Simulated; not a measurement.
# Yb2Cl2O3H4, r2SCAN: a self-consistent calculation at fixed positions

Program: an electronic-structure code (development build), plane waves with its own PAW datasets. The cell is a crystal's, with a point defect. It was generated, and needn't be a real material.

## Input

Lengths are in Å, energies in eV and positions fractional. Keys for the starting density, mixing and convergence are left out.

```yaml
crystal:
  lattice:
    - [6.138205, 0.113413, 0.071788]
    - [0.064778, 3.650793, -0.008899]
    - [-1.653104, -0.047815, 6.15143]
  atoms:
    - { symbol: Yb, position: [0.26661, 0.23368, 0.115613] }
    - { symbol: Yb, position: [0.728377, 0.725914, 0.906595] }
    - { symbol: Cl, position: [0.221514, 0.76883, 0.424612] }
    - { symbol: Cl, position: [0.766634, 0.242503, 0.565266] }
    - { symbol: O, position: [0.105976, 0.736292, 0.918435] }
    - { symbol: O, position: [0.906191, 0.196706, 0.097821] }
    - { symbol: H, position: [0.130322, 0.750578, 0.768654] }
    - { symbol: H, position: [0.85232, 0.246861, 0.22217] }
    - { symbol: O, position: [0.438505, 0.285992, 0.847322] }
    - { symbol: H, position: [0.663266, 0.777395, 0.305292] }
    - { symbol: H, position: [0.352946, 0.235511, 0.670883] }
kpoints:
  mp_grid: { grid: [3, 5, 3], shift: [0.5, 0.5, 0.0] }
magnetization:
  spin_polarized: false
scf:
  occupations: { method: fermi_dirac, width: 0.0132 }
  lower_state_search: standard
hamiltonian:
  pseudopotentials: { kind: paw }
  xc: r2scan
total_charge: 2
basis:
  ecutwfc: 500
```

## Result

- Free energy: -31571.1270 eV per cell, -2870.1025 eV per atom (its zero depends on the PAW datasets)
- Energy extrapolated to zero smearing: -31571.1205 eV per cell
- Valence electrons: 82
- k-points at the start of the run: 23
- Spin: not polarised

Electrons near each atom are the smooth valence density's integral over a sphere (radii in Å: Yb 1.40, Cl 1.28, O 0.95, H 0.66). The spheres may overlap, only waves up to 11 Å⁻¹ are summed, and the values aren't ionic charges.

| Atom | Electrons |
|---|---|
| Yb 1 | 21.86 |
| Yb 2 | 21.75 |
| Cl 3 | 6.09 |
| Cl 4 | 5.97 |
| O 5 | 5.81 |
| O 6 | 5.89 |
| H 7 | 0.94 |
| H 8 | 1.10 |
| O 9 | 5.67 |
| H 10 | 0.37 |
| H 11 | 0.68 |

Long-wave Fourier components of the smooth valence density, as its integral over the cell times exp(-iG·r), in electrons:

| h k l | d, Å | Re | Im |
|---|---|---|---|
| 0 0 1 | 6.170 | 35.2 | 1.45 |
| 1 0 0 | 5.944 | 0.75 | -2.49 |
| 1 0 -1 | 4.936 | 21.5 | 4.95 |
| 1 0 1 | 3.832 | -19.5 | -4.81 |
| 0 1 0 | 3.649 | 0.13 | -4.73 |
| 1 1 0 | 3.157 | -20.0 | 1.11 |
| 0 1 -1 | 3.149 | 17.1 | 3.96 |
| 0 1 1 | 3.133 | -19.3 | -5.42 |
| 0 0 2 | 3.085 | 13.7 | 3.10 |
| 1 0 -2 | 3.067 | 23.7 | 9.31 |
| 1 -1 0 | 3.064 | 24.0 | -6.81 |
| 2 0 -1 | 2.982 | -20.8 | -3.77 |
| 1 1 -1 | 2.981 | -20.8 | -0.76 |
| 2 0 0 | 2.972 | -32.6 | 1.48 |

This state isn't known to be the ground state.
